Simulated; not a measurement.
# O8Cu2As2, PBE: a self-consistent calculation at fixed positions

Program: an electronic-structure code (development build), plane waves with its own PAW datasets. The cell is a known structure type with other elements put in, then strained and with its atoms displaced. It was generated, and needn't be a real material.

## Input

Lengths are in Å, energies in eV and positions fractional. Keys for the starting density, mixing and convergence are left out.

```yaml
crystal:
  lattice:
    - [3.67926, -0.000815, -0.000315]
    - [1.841212, -7.147347, 0.003517]
    - [0.000454, 0.002727, -5.30327]
  atoms:
    - { symbol: O, position: [0.151427, 0.645845, 0.507995] }
    - { symbol: O, position: [0.755462, 0.398794, 0.025659] }
    - { symbol: O, position: [0.741434, 0.408995, 0.470183] }
    - { symbol: O, position: [0.145009, 0.599659, 0.962556] }
    - { symbol: Cu, position: [0.065144, 0.824287, 0.734913] }
    - { symbol: Cu, position: [0.919569, 0.179187, 0.258488] }
    - { symbol: As, position: [0.328018, 0.356992, 0.75262] }
    - { symbol: As, position: [0.677012, 0.640731, 0.246362] }
    - { symbol: O, position: [0.606735, 0.838459, 0.759597] }
    - { symbol: O, position: [0.417132, 0.178083, 0.239805] }
    - { symbol: O, position: [0.030087, 0.009682, 0.99139] }
    - { symbol: O, position: [0.990205, 0.99763, 0.511299] }
kpoints:
  mp_grid: { grid: [5, 3, 4], shift: [0.5, 0.0, 0.0] }
magnetization:
  spin_polarized: false
scf:
  occupations: { method: fermi_dirac }
  lower_state_search: "off"
hamiltonian:
  pseudopotentials: { kind: paw }
  xc: pbe
basis:
  ecutwfc: 420
```

## Result

- Free energy: -27481.1000 eV per cell, -2290.0917 eV per atom (its zero depends on the PAW datasets)
- Energy extrapolated to zero smearing: -27480.9063 eV per cell
- Valence electrons: 116
- k-points at the start of the run: 31
- Spin: not polarised

Electrons near each atom are the smooth valence density's integral over a sphere (radii in Å: O 0.95, Cu 1.40, As 1.40). The spheres may overlap, only waves up to 11 Å⁻¹ are summed, and the values aren't ionic charges.

| Atom | Electrons |
|---|---|
| O 1 | 5.58 |
| O 2 | 5.53 |
| O 3 | 5.55 |
| O 4 | 5.54 |
| Cu 5 | 20.84 |
| Cu 6 | 19.88 |
| As 7 | 13.46 |
| As 8 | 13.65 |
| O 9 | 5.57 |
| O 10 | 5.51 |
| O 11 | 5.45 |
| O 12 | 5.56 |

Long-wave Fourier components of the smooth valence density, as its integral over the cell times exp(-iG·r), in electrons:

| h k l | d, Å | Re | Im |
|---|---|---|---|
| 0 1 0 | 7.147 | -1.84 | 0.55 |
| 0 0 1 | 5.303 | -1.46 | 0.24 |
| 0 1 -1 | 4.261 | 19.8 | -4.24 |
| 0 1 1 | 4.257 | -23.4 | -0.52 |
| 0 2 0 | 3.574 | -15.1 | 0.13 |
| 1 1 0 | 3.563 | 23.1 | 2.73 |
| 1 0 0 | 3.563 | 24.7 | 3.37 |
| 0 2 -1 | 2.965 | 48.8 | -2.18 |
| 0 2 1 | 2.962 | -43.2 | 0.54 |
| 1 0 1 | 2.958 | 25.3 | 1.42 |
| 1 1 -1 | 2.958 | 29.6 | -0.40 |
| 1 1 1 | 2.958 | -37.5 | -3.27 |
| 1 0 -1 | 2.957 | -29.6 | -2.62 |
| 1 2 0 | 2.913 | 6.48 | -3.15 |

This state isn't known to be the ground state.
